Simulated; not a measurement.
# LuN6RuBa2, r2SCAN: a self-consistent calculation at fixed positions

Program: an electronic-structure code (development build), plane waves with its own PAW datasets. The cell is disordered. It was generated, and needn't be a real material.

## Input

Lengths are in Å, energies in eV and positions fractional. Keys for the starting density, mixing and convergence are left out.

```yaml
crystal:
  lattice:
    - [5.604773, -0.496584, 0.871336]
    - [-0.616145, 5.294465, 0.05646]
    - [0.392651, -0.029449, 5.280278]
  atoms:
    - { symbol: Lu, position: [0.742968, 0.242517, 0.490449] }
    - { symbol: "N", position: [0.68282, 0.719162, 0.651735] }
    - { symbol: "N", position: [0.953645, 0.937918, 0.63102] }
    - { symbol: "N", position: [0.443847, 0.093077, 0.205358] }
    - { symbol: "N", position: [0.331862, 0.261974, 0.467102] }
    - { symbol: "N", position: [0.126615, 0.10243, 0.301511] }
    - { symbol: "N", position: [0.007621, 0.862574, 0.961029] }
    - { symbol: Ru, position: [0.311182, 0.863338, 0.637391] }
    - { symbol: Ba, position: [0.076616, 0.352383, 0.908841] }
    - { symbol: Ba, position: [0.562135, 0.644372, 0.150083] }
kpoints:
  mp_grid: { grid: [4, 4, 4], shift: [0.5, 0.0, 0.5] }
magnetization:
  spin_polarized: false
scf:
  occupations: { method: cold, width: 0.1554 }
  lower_state_search: "off"
hamiltonian:
  pseudopotentials: { kind: paw }
  xc: r2scan
basis:
  ecutwfc: 500
```

## Result

- Free energy: -34862.3268 eV per cell, -3486.2327 eV per atom (its zero depends on the PAW datasets)
- Energy extrapolated to zero smearing: -34862.3271 eV per cell
- Valence electrons: 91
- k-points at the start of the run: 32
- Spin: not polarised

Electrons near each atom are the smooth valence density's integral over a sphere (radii in Å: Lu 1.40, N 1.02, Ru 1.40, Ba 1.40). The spheres may overlap, only waves up to 11 Å⁻¹ are summed, and the values aren't ionic charges.

| Atom | Electrons |
|---|---|
| Lu 1 | 22.92 |
| N 2 | 4.64 |
| N 3 | 4.68 |
| N 4 | 4.66 |
| N 5 | 4.82 |
| N 6 | 4.66 |
| N 7 | 4.65 |
| Ru 8 | 15.13 |
| Ba 9 | 7.58 |
| Ba 10 | 7.56 |

Long-wave Fourier components of the smooth valence density, as its integral over the cell times exp(-iG·r), in electrons:

| h k l | d, Å | Re | Im |
|---|---|---|---|
| 1 0 0 | 5.431 | -2.75 | 5.17 |
| 0 1 0 | 5.219 | 14.6 | -11.3 |
| 0 0 1 | 5.153 | -26.1 | 5.71 |
| 1 0 1 | 4.259 | 11.8 | -5.54 |
| 1 -1 0 | 4.215 | -11.7 | -3.99 |
| 0 1 1 | 3.749 | -21.4 | 19.3 |
| 0 1 -1 | 3.590 | 3.56 | 12.8 |
| 1 -1 1 | 3.520 | 18.3 | -1.27 |
| 1 1 0 | 3.431 | 16.8 | -11.8 |
| 1 0 -1 | 3.371 | 3.21 | -17.3 |
| 1 1 1 | 3.116 | -16.5 | 5.42 |
| 1 -1 -1 | 3.055 | 19.1 | 8.83 |
| 2 0 0 | 2.715 | -14.3 | 0.84 |
| 2 0 1 | 2.669 | 22.1 | -12.1 |

This state isn't known to be the ground state.
